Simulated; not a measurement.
# BiRb2NaF6, r2SCAN: a self-consistent calculation at fixed positions

Program: an electronic-structure code (development build), plane waves with its own PAW datasets. The cell is strained, with displaced atoms. It was generated, and needn't be a real material.

## Input

Lengths are in Å, energies in eV and positions fractional. Keys for the starting density, mixing and convergence are left out.

```yaml
crystal:
  lattice:
    - [0.139501, 4.455485, 4.441299]
    - [4.634538, 0.064254, 4.516545]
    - [4.651192, 4.547385, 0.0476]
  atoms:
    - { symbol: Bi, position: [0.019357, 0.0137, 0.993346] }
    - { symbol: Rb, position: [0.225118, 0.237307, 0.263916] }
    - { symbol: Rb, position: [0.754696, 0.764258, 0.753814] }
    - { symbol: Na, position: [0.521309, 0.50125, 0.491122] }
    - { symbol: F, position: [0.757382, 0.264454, 0.231246] }
    - { symbol: F, position: [0.230486, 0.769008, 0.232608] }
    - { symbol: F, position: [0.248418, 0.775223, 0.764744] }
    - { symbol: F, position: [0.759757, 0.215177, 0.761036] }
    - { symbol: F, position: [0.250084, 0.240393, 0.748237] }
    - { symbol: F, position: [0.792611, 0.757126, 0.236529] }
kpoints:
  mp_grid: { grid: [4, 4, 4], shift: [0.5, 0.5, 0.0] }
magnetization:
  spin_polarized: false
scf:
  occupations: { method: cold, width: 0.0259 }
  lower_state_search: "off"
hamiltonian:
  pseudopotentials: { kind: paw }
  xc: r2scan
basis:
  ecutwfc: 500
```

## Result

- Free energy: -25324.0989 eV per cell, -2532.4099 eV per atom (its zero depends on the PAW datasets)
- Energy extrapolated to zero smearing: -25324.0989 eV per cell
- Valence electrons: 84
- k-points at the start of the run: 32
- Spin: not polarised

Electrons near each atom are the smooth valence density's integral over a sphere (radii in Å: Bi 1.40, Rb 1.40, Na 1.40, F 0.96). The spheres may overlap, only waves up to 11 Å⁻¹ are summed, and the values aren't ionic charges.

| Atom | Electrons |
|---|---|
| Bi 1 | 13.03 |
| Rb 2 | 7.45 |
| Rb 3 | 7.45 |
| Na 4 | 8.33 |
| F 5 | 6.73 |
| F 6 | 6.78 |
| F 7 | 6.74 |
| F 8 | 6.74 |
| F 9 | 6.78 |
| F 10 | 6.75 |

Long-wave Fourier components of the smooth valence density, as its integral over the cell times exp(-iG·r), in electrons:

| h k l | d, Å | Re | Im |
|---|---|---|---|
| 1 1 1 | 5.289 | 5.20 | -1.50 |
| 0 0 1 | 5.216 | 6.27 | 0.13 |
| 0 1 0 | 5.191 | 8.04 | -0.94 |
| 1 0 0 | 5.077 | 8.05 | -0.32 |
| 0 1 1 | 4.570 | 19.2 | 3.68 |
| 1 0 1 | 4.467 | 19.0 | -3.33 |
| 1 1 0 | 4.454 | 19.0 | -3.14 |
| 1 1 2 | 3.251 | 13.2 | -2.15 |
| 1 2 1 | 3.234 | 12.8 | 2.62 |
| 0 1 -1 | 3.165 | 12.7 | -2.51 |
| 1 0 -1 | 3.147 | 12.6 | 0.95 |
| 2 1 1 | 3.143 | 12.4 | -4.08 |
| 1 -1 0 | 3.140 | 12.7 | -3.11 |
| 1 2 2 | 2.790 | 0.64 | -0.90 |

This state isn't known to be the ground state.
